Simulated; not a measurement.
# BC2NAgHg2Ti, r2SCAN +U: a self-consistent calculation at fixed positions

Program: an electronic-structure code (development build), plane waves with its own PAW datasets. The cell is a stack of two films. It was generated, and needn't be a real material.

## Input

Lengths are in Å, energies in eV and positions fractional. Keys for the starting density, mixing and convergence are left out.

```yaml
crystal:
  lattice:
    - [3.288486, -0.032456, -0.01408]
    - [0.033028, -3.400291, -0.081541]
    - [-0.039057, 0.222278, 9.371471]
  atoms:
    - { symbol: B, position: [0.989783, 0.771134, 0.027014] }
    - { symbol: C, position: [0.007905, 0.270681, 0.197423] }
    - { symbol: C, position: [0.505389, 0.265894, 0.143608] }
    - { symbol: "N", position: [0.488416, 0.766144, 0.085197] }
    - { symbol: Ag, position: [0.749206, 0.355041, 0.415868] }
    - { symbol: Hg, position: [0.234993, 0.869742, 0.417135] }
    - { symbol: Hg, position: [0.246119, 0.356331, 0.765179] }
    - { symbol: Ti, position: [0.746769, 0.845239, 0.76924], spin: 1.0 }
kpoints:
  mp_grid: { grid: [6, 5, 2], shift: [0.0, 0.0, 0.0] }
magnetization:
  spin_polarized: true
scf:
  occupations: { method: fermi_dirac }
hamiltonian:
  pseudopotentials: { kind: paw }
  xc: r2scan
  hubbard:
    projectors: all-electron-ortho-atomic
    sites: [{ species: Ti, l: d, u_eff: 3.63 }]
basis:
  ecutwfc: 500
```

## Result

- Free energy: -38788.7800 eV per cell, -4848.5975 eV per atom (its zero depends on the PAW datasets)
- Energy extrapolated to zero smearing: -38788.7281 eV per cell
- Valence electrons: 87
- k-points at the start of the run: 32
- Spin: collinear
- Total spin moment of the cell: about 2.4 μB

Electrons near each atom are the smooth valence density's integral over a sphere (radii in Å: B 1.15, C 1.06, N 1.02, Ag 1.40, Hg 1.40, Ti 1.40). The spheres may overlap, only waves up to 11 Å⁻¹ are summed, and the values aren't ionic charges. The spin moments are the program's own, from other spheres that don't overlap.

| Atom | Electrons | Spin moment, μB |
|---|---|---|
| B 1 | 2.61 | -0.07 |
| C 2 | 3.67 | 0.26 |
| C 3 | 3.66 | -0.09 |
| N 4 | 4.86 | 0.06 |
| Ag 5 | 18.93 | 0.01 |
| Hg 6 | 19.25 | 0.01 |
| Hg 7 | 19.24 | 0.07 |
| Ti 8 | 11.57 | 1.47 |

Eigenvalues of the Hubbard occupation matrices (spin up; spin down):

- Ti 8 3d: 0.08 0.15 0.70 0.79 0.87; 0.06 0.07 0.11 0.13 0.15

Long-wave Fourier components of the smooth valence density, as its integral over the cell times exp(-iG·r), in electrons:

| h k l | d, Å | Re | Im |
|---|---|---|---|
| 0 0 1 | 9.363 | -18.5 | 2.05 |
| 0 0 2 | 4.682 | -8.42 | 23.9 |
| 0 1 0 | 3.397 | -3.01 | -4.82 |
| 1 0 0 | 3.288 | -0.63 | -5.73 |
| 0 1 -1 | 3.243 | -2.21 | 6.59 |
| 0 1 1 | 3.146 | 0.57 | -1.32 |
| 0 0 3 | 3.121 | -9.37 | -49.0 |
| 1 0 -1 | 3.110 | -8.55 | -1.13 |
| 1 0 1 | 3.095 | 2.13 | 0.18 |
| 0 1 -2 | 2.814 | 3.42 | 7.68 |
| 1 0 -2 | 2.700 | -1.28 | 0.63 |
| 0 1 2 | 2.689 | 5.13 | 7.49 |
| 1 0 2 | 2.681 | -1.36 | 8.50 |
| 1 1 0 | 2.386 | 3.04 | -5.10 |

This state isn't known to be the ground state.
